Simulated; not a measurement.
# TiInAu2, PBE: a self-consistent calculation at fixed positions

Program: an electronic-structure code (development build), plane waves with its own PAW datasets. The cell is strained, with displaced atoms. It was generated, and needn't be a real material.

## Input

Lengths are in Å, energies in eV and positions fractional. Keys for the starting density, mixing and convergence are left out.

```yaml
crystal:
  lattice:
    - [0.052933, 3.074339, 3.140184]
    - [3.177067, -0.032776, 3.225892]
    - [3.153447, 3.136427, -0.009155]
  atoms:
    - { symbol: Ti, position: [0.464409, 0.516041, 0.531673] }
    - { symbol: In, position: [0.948982, 0.014152, 0.001691] }
    - { symbol: Au, position: [0.242012, 0.234279, 0.272597] }
    - { symbol: Au, position: [0.781509, 0.72712, 0.73299] }
kpoints:
  mp_grid: { grid: [5, 5, 5], shift: [0.0, 0.5, 0.0] }
magnetization:
  spin_polarized: false
scf:
  occupations: { method: fermi_dirac }
  lower_state_search: "off"
hamiltonian:
  pseudopotentials: { kind: paw }
  xc: pbe
basis:
  ecutwfc: 420
```

## Result

- Free energy: -34395.8461 eV per cell, -8598.9615 eV per atom (its zero depends on the PAW datasets)
- Energy extrapolated to zero smearing: -34395.8149 eV per cell
- Valence electrons: 63
- k-points at the start of the run: 63
- Spin: not polarised

Electrons near each atom are the smooth valence density's integral over a sphere (radii in Å: Ti 1.40, In 1.40, Au 1.40). The spheres may overlap, only waves up to 11 Å⁻¹ are summed, and the values aren't ionic charges.

| Atom | Electrons |
|---|---|
| Ti 1 | 11.16 |
| In 2 | 11.93 |
| Au 3 | 18.23 |
| Au 4 | 18.24 |

Long-wave Fourier components of the smooth valence density, as its integral over the cell times exp(-iG·r), in electrons:

| h k l | d, Å | Re | Im |
|---|---|---|---|
| 0 1 0 | 3.690 | -0.18 | 0.00 |
| 0 0 1 | 3.654 | -2.79 | 1.64 |
| 1 1 1 | 3.640 | 0.84 | 2.61 |
| 1 0 0 | 3.559 | 3.45 | 0.63 |
| 1 1 0 | 3.186 | -9.15 | 1.62 |
| 0 1 1 | 3.138 | -8.92 | -5.57 |
| 1 0 1 | 3.121 | -9.16 | 4.81 |
| 0 1 -1 | 2.264 | 27.9 | 2.46 |
| 1 2 1 | 2.263 | 27.8 | 2.31 |
| 1 1 2 | 2.224 | 27.0 | -0.14 |
| 1 0 -1 | 2.209 | 25.9 | 3.07 |
| 1 -1 0 | 2.202 | 25.9 | 0.71 |
| 2 1 1 | 2.196 | 26.1 | 2.83 |
| 1 2 0 | 1.942 | -1.23 | 0.36 |

This state isn't known to be the ground state.
